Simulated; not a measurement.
# Ni4B4K2, r2SCAN: a self-consistent calculation at fixed positions

Program: an electronic-structure code (development build), plane waves with its own PAW datasets. The cell is a known structure type with other elements put in, at an estimated volume. It was generated, and needn't be a real material.

## Input

Lengths are in Å, energies in eV and positions fractional. Keys for the starting density, mixing and convergence are left out.

```yaml
crystal:
  lattice:
    - [3.049144, 2.50968, 0.0]
    - [3.049144, -2.50968, 0.0]
    - [0.0, 0.0, -10.629785]
  atoms:
    - { symbol: Ni, position: [0.2038, 0.2038, 0.0] }
    - { symbol: Ni, position: [0.7962, 0.7962, 0.5] }
    - { symbol: Ni, position: [0.7962, 0.7962, 0.0] }
    - { symbol: Ni, position: [0.2038, 0.2038, 0.5] }
    - { symbol: B, position: [0.3117, 0.6883, 0.432] }
    - { symbol: B, position: [0.6883, 0.3117, 0.932] }
    - { symbol: B, position: [0.6883, 0.3117, 0.568] }
    - { symbol: B, position: [0.3117, 0.6883, 0.068] }
    - { symbol: K, position: [0.2027, 0.7973, 0.75] }
    - { symbol: K, position: [0.7973, 0.2027, 0.25] }
kpoints:
  mp_grid: { grid: [5, 5, 2], shift: [0.5, 0.5, 0.0] }
magnetization:
  spin_polarized: false
scf:
  occupations: { method: fermi_dirac }
  lower_state_search: "off"
hamiltonian:
  pseudopotentials: { kind: paw }
  xc: r2scan
basis:
  ecutwfc: 500
```

## Result

- Free energy: -27089.1905 eV per cell, -2708.9191 eV per atom (its zero depends on the PAW datasets)
- Energy extrapolated to zero smearing: -27089.1136 eV per cell
- Valence electrons: 102
- k-points at the start of the run: 18
- Spin: not polarised

Electrons near each atom are the smooth valence density's integral over a sphere (radii in Å: Ni 1.38, B 1.15, K 1.40). The spheres may overlap, only waves up to 11 Å⁻¹ are summed, and the values aren't ionic charges.

| Atom | Electrons |
|---|---|
| Ni 1 | 17.90 |
| Ni 2 | 17.90 |
| Ni 3 | 17.90 |
| Ni 4 | 17.90 |
| B 5 | 2.55 |
| B 6 | 2.55 |
| B 7 | 2.55 |
| B 8 | 2.55 |
| K 9 | 7.91 |
| K 10 | 7.91 |

Long-wave Fourier components of the smooth valence density, as its integral over the cell times exp(-iG·r), in electrons:

| h k l | d, Å | Re | Im |
|---|---|---|---|
| 0 0 2 | 5.315 | 57.1 | 0.00 |
| 0 1 0 | 3.876 | 18.1 | 0.00 |
| 1 0 0 | 3.876 | 18.1 | 0.00 |
| 0 1 1 | 3.641 | -8.64 | 0.00 |
| 0 1 -1 | 3.641 | 8.64 | 0.00 |
| 1 0 1 | 3.641 | 8.64 | 0.00 |
| 1 0 -1 | 3.641 | -8.64 | 0.00 |
| 0 1 2 | 3.131 | 11.5 | 0.00 |
| 0 1 -2 | 3.131 | 11.5 | 0.00 |
| 1 0 2 | 3.131 | 11.5 | 0.00 |
| 1 0 -2 | 3.131 | 11.5 | 0.00 |
| 1 1 0 | 3.049 | -30.3 | 0.00 |
| 0 0 4 | 2.657 | 59.2 | 0.00 |
| 1 1 2 | 2.645 | -48.7 | 0.00 |

This state isn't known to be the ground state.
